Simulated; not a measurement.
# O5Li5Bi, r2SCAN: a self-consistent calculation at fixed positions

Program: an electronic-structure code (development build), plane waves with its own PAW datasets. The cell is strained, with displaced atoms. It was generated, and needn't be a real material.

## Input

Lengths are in Å, energies in eV and positions fractional. Keys for the starting density, mixing and convergence are left out.

```yaml
crystal:
  lattice:
    - [0.005139, 4.067795, -0.042871]
    - [4.725576, -2.027726, 0.020286]
    - [1.882434, 0.060339, -5.483917]
  atoms:
    - { symbol: O, position: [0.506348, 0.987389, 0.928423] }
    - { symbol: O, position: [0.796828, 0.673533, 0.27295] }
    - { symbol: Li, position: [0.271057, 0.552486, 0.343299] }
    - { symbol: Bi, position: [0.013084, 0.999147, 0.983053] }
    - { symbol: Li, position: [0.718618, 0.413039, 0.673789] }
    - { symbol: O, position: [0.17706, 0.337711, 0.635466] }
    - { symbol: Li, position: [0.994739, 0.940538, 0.44144] }
    - { symbol: Li, position: [0.661507, 0.289939, 0.178767] }
    - { symbol: O, position: [0.863128, 0.69202, 0.810398] }
    - { symbol: O, position: [0.109268, 0.258864, 0.147591] }
    - { symbol: Li, position: [0.29552, 0.598195, 0.83067] }
kpoints:
  mp_grid: { grid: [5, 4, 4], shift: [0.5, 0.5, 0.0] }
magnetization:
  spin_polarized: false
scf:
  occupations: { method: fermi_dirac }
  lower_state_search: "off"
hamiltonian:
  pseudopotentials: { kind: paw }
  xc: r2scan
basis:
  ecutwfc: 500
```

## Result

- Free energy: -16283.1253 eV per cell, -1480.2841 eV per atom (its zero depends on the PAW datasets)
- Energy extrapolated to zero smearing: -16283.1253 eV per cell
- Valence electrons: 60
- k-points at the start of the run: 40
- Spin: not polarised

Electrons near each atom are the smooth valence density's integral over a sphere (radii in Å: O 0.95, Li 1.40, Bi 1.40). The spheres may overlap, only waves up to 11 Å⁻¹ are summed, and the values aren't ionic charges.

| Atom | Electrons |
|---|---|
| O 1 | 5.82 |
| O 2 | 5.87 |
| Li 3 | 4.11 |
| Bi 4 | 14.07 |
| Li 5 | 3.95 |
| O 6 | 5.77 |
| Li 7 | 3.74 |
| Li 8 | 3.29 |
| O 9 | 5.80 |
| O 10 | 5.97 |
| Li 11 | 3.77 |

Long-wave Fourier components of the smooth valence density, as the integral over the cell of the density times exp(-iG·r), in electrons:

| h k l | d, Å | Re | Im |
|---|---|---|---|
| 0 0 1 | 5.482 | 15.3 | 2.48 |
| 0 1 0 | 4.472 | 3.81 | -0.13 |
| 0 1 1 | 4.197 | 13.3 | 1.01 |
| 1 -1 0 | 3.708 | 15.0 | 0.06 |
| 1 0 0 | 3.696 | 15.1 | 0.22 |
| 1 0 1 | 3.309 | 5.43 | -0.34 |
| 1 -1 -1 | 3.251 | 1.55 | 2.17 |
| 0 1 -1 | 3.018 | 14.1 | 0.14 |
| 1 -1 1 | 2.919 | 2.27 | -3.94 |
| 1 0 -1 | 2.868 | 1.11 | 2.49 |
| 0 1 2 | 2.773 | 0.85 | 2.18 |
| 0 0 2 | 2.741 | -2.03 | 2.01 |
| 1 1 1 | 2.459 | -0.57 | -4.16 |
| 1 -2 -1 | 2.442 | 3.06 | 3.28 |

This state isn't known to be the ground state.
